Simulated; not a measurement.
# SCH2, a composed functional: a self-consistent calculation at fixed positions

Program: an electronic-structure code (development build), plane waves with its own PAW datasets. The system is an isolated atom, molecule or cluster in a periodic box.

## Input

Lengths are in Å, energies in eV and positions fractional. Keys for the starting density, mixing and convergence are left out.

```yaml
crystal:
  lattice:
    - [13.095707, 0.0, 0.0]
    - [0.0, 13.148625, 0.0]
    - [0.0, 0.0, 11.852063]
  atoms:
    - { symbol: S, position: [0.423292034, 0.57841155, 0.532291696] }
    - { symbol: C, position: [0.494062164, 0.492656936, 0.493129346] }
    - { symbol: H, position: [0.466744171, 0.42158845, 0.467708304] }
    - { symbol: H, position: [0.576707966, 0.505566883, 0.490670066] }
kpoints:
  mp_grid: { grid: [1, 1, 1], shift: [0, 0, 0] }
magnetization:
  spin_polarized: false
scf:
  occupations: { method: cold, width: 0.0319 }
hamiltonian:
  pseudopotentials: { kind: paw }
  xc:
    exchange: pbe
    correlation: pbe
    exx: { coeff: 0.236, omega: 0.108 }
basis:
  ecutwfc: 420
```

## Result

- Free energy: -1184.0917 eV per cell, -296.0229 eV per atom (its zero depends on the PAW datasets)
- Valence electrons: 12
- k-points at the start of the run: 1
- Spin: not polarised

Electrons near each atom are the smooth valence density's integral over a sphere (radii in Å: S 1.32, C 1.06, H 0.66). The spheres may overlap, only waves up to 11 Å⁻¹ are summed, and the values aren't ionic charges.

| Atom | Electrons |
|---|---|
| S 1 | 5.79 |
| C 2 | 4.53 |
| H 3 | 0.93 |
| H 4 | 0.87 |

Long-wave Fourier components of the smooth valence density, as its integral over the cell times exp(-iG·r), in electrons:

| h k l | d, Å | Re | Im |
|---|---|---|---|
| 0 1 0 | 13.149 | -10.8 | 2.21 |
| 1 0 0 | 13.096 | -10.8 | -2.63 |
| 0 0 1 | 11.852 | -11.3 | 0.78 |
| 1 1 0 | 9.279 | 10.8 | 0.39 |
| 1 -1 0 | 9.279 | 8.57 | 4.01 |
| 0 1 1 | 8.803 | 9.56 | -2.64 |
| 0 1 -1 | 8.803 | 10.8 | -1.41 |
| 1 0 1 | 8.787 | 10.7 | 1.81 |
| 1 0 -1 | 8.787 | 9.68 | 3.05 |
| 1 1 1 | 7.306 | -10.1 | 0.34 |
| 1 1 -1 | 7.306 | -10.3 | -1.09 |
| 1 -1 1 | 7.306 | -9.10 | -3.45 |
| 1 -1 -1 | 7.306 | -7.19 | -3.93 |
| 0 2 0 | 6.574 | 7.70 | -3.27 |

This state isn't known to be the ground state.
